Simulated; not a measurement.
# Sr4H8, r2SCAN: a self-consistent calculation at fixed positions

Program: an electronic-structure code (development build), plane waves with its own PAW datasets. The cell matches entry 4030810 of the Crystallography Open Database, at 0.995 times its volume per atom.

## Input

Lengths are in Å, energies in eV and positions fractional. Keys for the starting density, mixing and convergence are left out.

```yaml
crystal:
  lattice:
    - [6.3498032, 0.0, 0.0]
    - [0.0, 3.85021081, 0.0]
    - [0.0, 0.0, 7.29014507]
  atoms:
    - { symbol: Sr, position: [0.2607, 0.25, 0.8895] }
    - { symbol: Sr, position: [0.2393, 0.75, 0.3895] }
    - { symbol: Sr, position: [0.7607, 0.25, 0.6105] }
    - { symbol: Sr, position: [0.7393, 0.75, 0.1105] }
    - { symbol: H, position: [0.63, 0.25, 0.92] }
    - { symbol: H, position: [0.87, 0.75, 0.42] }
    - { symbol: H, position: [0.13, 0.25, 0.58] }
    - { symbol: H, position: [0.37, 0.75, 0.08] }
    - { symbol: H, position: [0.05, 0.25, 0.17] }
    - { symbol: H, position: [0.45, 0.75, 0.67] }
    - { symbol: H, position: [0.55, 0.25, 0.33] }
    - { symbol: H, position: [0.95, 0.75, 0.83] }
kpoints:
  mp_grid: { grid: [3, 5, 3], shift: [0.0, 0.5, 0.5] }
magnetization:
  spin_polarized: false
scf:
  occupations: { method: fermi_dirac }
  lower_state_search: "off"
hamiltonian:
  pseudopotentials: { kind: paw }
  xc: r2scan
basis:
  ecutwfc: 500
```

## Result

- Free energy: -14355.8366 eV per cell, -1196.3197 eV per atom (its zero depends on the PAW datasets)
- Energy extrapolated to zero smearing: -14355.8366 eV per cell
- Valence electrons: 48
- k-points at the start of the run: 12
- Spin: not polarised

Electrons near each atom are the smooth valence density's integral over a sphere (radii in Å: Sr 1.40, H 0.66). The spheres may overlap, only waves up to 11 Å⁻¹ are summed, and the values aren't ionic charges.

| Atom | Electrons |
|---|---|
| Sr 1 | 8.03 |
| Sr 2 | 8.03 |
| Sr 3 | 8.03 |
| Sr 4 | 8.03 |
| H 5 | 0.68 |
| H 6 | 0.68 |
| H 7 | 0.68 |
| H 8 | 0.68 |
| H 9 | 0.64 |
| H 10 | 0.64 |
| H 11 | 0.64 |
| H 12 | 0.64 |

Long-wave Fourier components of the smooth valence density, as its integral over the cell times exp(-iG·r), in electrons:

| h k l | d, Å | Re | Im |
|---|---|---|---|
| 1 0 1 | 4.788 | -2.09 | 0.00 |
| 1 0 -1 | 4.788 | -2.09 | 0.00 |
| 0 0 2 | 3.645 | 4.22 | 0.00 |
| 0 1 1 | 3.405 | 12.3 | 0.00 |
| 0 1 -1 | 3.405 | -12.3 | 0.00 |
| 2 0 0 | 3.175 | -17.1 | 0.00 |
| 1 0 2 | 3.161 | 16.3 | 0.00 |
| 1 0 -2 | 3.161 | -16.3 | 0.00 |
| 1 1 1 | 3.001 | -12.6 | 0.00 |
| 1 1 -1 | 3.001 | -12.6 | 0.00 |
| 1 -1 1 | 3.001 | 12.6 | 0.00 |
| 1 -1 -1 | 3.001 | 12.6 | 0.00 |
| 2 0 1 | 2.911 | -1.55 | 0.00 |
| 2 0 -1 | 2.911 | 1.55 | 0.00 |

This state isn't known to be the ground state.
